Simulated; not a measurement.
# TeO, r2SCAN: a self-consistent calculation at fixed positions

Program: an electronic-structure code (development build), plane waves with its own PAW datasets. The cell is a known structure type with other elements put in, then strained and with its atoms displaced. It was generated, and needn't be a real material.

## Input

Lengths are in Å, energies in eV and positions fractional. Keys for the starting density, mixing and convergence are left out.

```yaml
crystal:
  lattice:
    - [3.599857, 0.172176, -0.055306]
    - [0.172176, 3.776039, 0.013279]
    - [-0.095864, 0.023017, 6.589148]
  atoms:
    - { symbol: Te, position: [0.982429, 0.077507, 0.004317] }
    - { symbol: O, position: [0.597499, 0.485849, 0.530849] }
kpoints:
  mp_grid: { grid: [5, 5, 3], shift: [0.0, 0.5, 0.0] }
magnetization:
  spin_polarized: false
scf:
  occupations: { method: fermi_dirac }
  lower_state_search: "off"
hamiltonian:
  pseudopotentials: { kind: paw }
  xc: r2scan
basis:
  ecutwfc: 500
```

## Result

- Free energy: -7555.1616 eV per cell, -3777.5808 eV per atom (its zero depends on the PAW datasets)
- Energy extrapolated to zero smearing: -7555.0213 eV per cell
- Valence electrons: 22
- k-points at the start of the run: 38
- Spin: not polarised

Electrons near each atom are the smooth valence density's integral over a sphere (radii in Å: Te 1.40, O 0.95). The spheres may overlap, only waves up to 11 Å⁻¹ are summed, and the values aren't ionic charges.

| Atom | Electrons |
|---|---|
| Te 1 | 13.64 |
| O 2 | 5.11 |

Long-wave Fourier components of the smooth valence density, as its integral over the cell times exp(-iG·r), in electrons:

| h k l | d, Å | Re | Im |
|---|---|---|---|
| 0 0 1 | 6.587 | 8.17 | 0.74 |
| 0 1 0 | 3.763 | 4.77 | -5.55 |
| 1 0 0 | 3.587 | 6.60 | 3.92 |
| 0 0 2 | 3.293 | 14.2 | -2.28 |
| 0 1 1 | 3.281 | 13.1 | -5.36 |
| 0 1 -1 | 3.255 | 13.2 | -3.13 |
| 1 0 -1 | 3.191 | 13.7 | -0.47 |
| 1 0 1 | 3.111 | 12.5 | -2.37 |
| 1 1 0 | 2.727 | 11.3 | -5.10 |
| 1 1 -1 | 2.534 | 3.90 | -1.51 |
| 1 1 1 | 2.505 | 4.42 | -0.65 |
| 0 1 2 | 2.490 | 3.24 | -2.94 |
| 1 -1 0 | 2.483 | 9.15 | 1.98 |
| 0 1 -2 | 2.467 | 3.84 | -4.89 |

This state isn't known to be the ground state.
